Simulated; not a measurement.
# CuTm, a composed functional: a self-consistent calculation at fixed positions

Program: an electronic-structure code (development build), plane waves with its own PAW datasets. The cell is a crystal's, with a point defect. It was generated, and needn't be a real material.

## Input

Lengths are in Å, energies in eV and positions fractional. Keys for the starting density, mixing and convergence are left out.

```yaml
crystal:
  lattice:
    - [3.604939, -0.030439, -0.0701]
    - [-0.030439, 3.596557, 0.01312]
    - [-0.0701, 0.01312, 3.611915]
  atoms:
    - { symbol: Cu, position: [0.003716, 0.019925, 0.00546] }
    - { symbol: Tm, position: [0.469504, 0.519231, 0.507505] }
kpoints:
  mp_grid: { grid: [5, 5, 5], shift: [0.0, 0.5, 0.5] }
magnetization:
  spin_polarized: false
scf:
  occupations: { method: fermi_dirac }
  lower_state_search: "off"
hamiltonian:
  pseudopotentials: { kind: paw }
  xc: { exchange: { rpw86: 0.53, pbe: 0.47 }, correlation: pbe }
basis:
  ecutwfc: 420
```

## Result

- Free energy: -19588.2192 eV per cell, -9794.1096 eV per atom (its zero depends on the PAW datasets)
- Energy extrapolated to zero smearing: -19588.0276 eV per cell
- Valence electrons: 42
- k-points at the start of the run: 63
- Spin: not polarised

Electrons near each atom are the smooth valence density's integral over a sphere (radii in Å: Cu 1.40, Tm 1.40). The spheres may overlap, only waves up to 11 Å⁻¹ are summed, and the values aren't ionic charges.

| Atom | Electrons |
|---|---|
| Cu 1 | 18.36 |
| Tm 2 | 20.86 |

Long-wave Fourier components of the smooth valence density, as its integral over the cell times exp(-iG·r), in electrons:

| h k l | d, Å | Re | Im |
|---|---|---|---|
| 0 0 1 | 3.610 | -1.58 | 0.28 |
| 1 0 0 | 3.603 | -1.28 | -3.67 |
| 0 1 0 | 3.596 | -1.58 | 0.12 |
| 1 0 -1 | 2.601 | 27.6 | 3.56 |
| 1 -1 0 | 2.567 | 27.0 | 5.76 |
| 0 1 1 | 2.556 | 27.3 | -4.52 |
| 0 1 -1 | 2.539 | 27.5 | -2.26 |
| 1 1 0 | 2.524 | 27.3 | -0.97 |
| 1 0 1 | 2.502 | 27.1 | 1.26 |
| 1 -1 -1 | 2.125 | 0.12 | -2.76 |
| 1 1 -1 | 2.091 | -0.51 | -2.77 |
| 1 -1 1 | 2.060 | -0.08 | -2.38 |
| 1 1 1 | 2.047 | -0.65 | -2.38 |
| 0 0 2 | 1.805 | 20.8 | -1.70 |

This state isn't known to be the ground state.
